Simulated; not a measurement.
# Pb2Sb2C4Cl2, PBE: a self-consistent calculation at fixed positions

Program: an electronic-structure code (development build), plane waves with its own PAW datasets. The cell is a known structure type with other elements put in, then strained and with its atoms displaced. It was generated, and needn't be a real material.

## Input

Lengths are in Å, energies in eV and positions fractional. Keys for the starting density, mixing and convergence are left out.

```yaml
crystal:
  lattice:
    - [5.488298, -0.001687, 0.004125]
    - [2.745993, -6.006568, -0.023977]
    - [-0.004011, -0.023171, -5.392839]
  atoms:
    - { symbol: Pb, position: [0.402723, 0.272896, 0.769616] }
    - { symbol: Pb, position: [0.658944, 0.718065, 0.232552] }
    - { symbol: Sb, position: [0.125252, 0.821604, 0.766997] }
    - { symbol: Sb, position: [0.912944, 0.146141, 0.263066] }
    - { symbol: C, position: [0.233028, 0.984306, 0.97261] }
    - { symbol: C, position: [0.757291, 0.015095, 0.489888] }
    - { symbol: C, position: [0.756024, 0.015706, 0.97149] }
    - { symbol: C, position: [0.278591, 0.002416, 0.481272] }
    - { symbol: Cl, position: [0.684606, 0.50781, 0.742038] }
    - { symbol: Cl, position: [0.246471, 0.504681, 0.222832] }
kpoints:
  mp_grid: { grid: [4, 3, 4], shift: [0.0, 0.5, 0.5] }
magnetization:
  spin_polarized: false
scf:
  occupations: { method: fermi_dirac, width: 0.049 }
  lower_state_search: "off"
hamiltonian:
  pseudopotentials: { kind: paw }
  xc: pbe
basis:
  ecutwfc: 420
```

## Result

- Free energy: -39929.4193 eV per cell, -3992.9419 eV per atom (its zero depends on the PAW datasets)
- Energy extrapolated to zero smearing: -39929.3969 eV per cell
- Valence electrons: 88
- k-points at the start of the run: 24
- Spin: not polarised

Electrons near each atom are the smooth valence density's integral over a sphere (radii in Å: Pb 1.40, Sb 1.40, C 1.06, Cl 1.28). The spheres may overlap, only waves up to 11 Å⁻¹ are summed, and the values aren't ionic charges.

| Atom | Electrons |
|---|---|
| Pb 1 | 12.04 |
| Pb 2 | 11.90 |
| Sb 3 | 13.63 |
| Sb 4 | 13.62 |
| C 5 | 3.80 |
| C 6 | 3.68 |
| C 7 | 3.62 |
| C 8 | 3.44 |
| Cl 9 | 6.27 |
| Cl 10 | 6.23 |

Long-wave Fourier components of the smooth valence density, as its integral over the cell times exp(-iG·r), in electrons:

| h k l | d, Å | Re | Im |
|---|---|---|---|
| 0 1 0 | 6.006 | 11.4 | 1.30 |
| 0 0 1 | 5.393 | 3.49 | 0.61 |
| 1 1 0 | 4.993 | 12.7 | 2.12 |
| 1 0 0 | 4.991 | 1.97 | 0.21 |
| 0 1 1 | 4.030 | -0.71 | 1.03 |
| 0 1 -1 | 3.995 | -1.30 | 2.79 |
| 1 0 -1 | 3.672 | -16.9 | 3.64 |
| 1 1 1 | 3.668 | -12.7 | 6.00 |
| 1 1 -1 | 3.660 | 12.8 | -2.37 |
| 1 0 1 | 3.654 | 15.9 | -7.73 |
| 1 2 0 | 3.236 | 17.9 | -1.76 |
| 1 -1 0 | 3.234 | 11.7 | -1.94 |
| 0 2 0 | 3.003 | -5.66 | -3.44 |
| 1 -1 -1 | 2.783 | -28.1 | 2.39 |

This state isn't known to be the ground state.
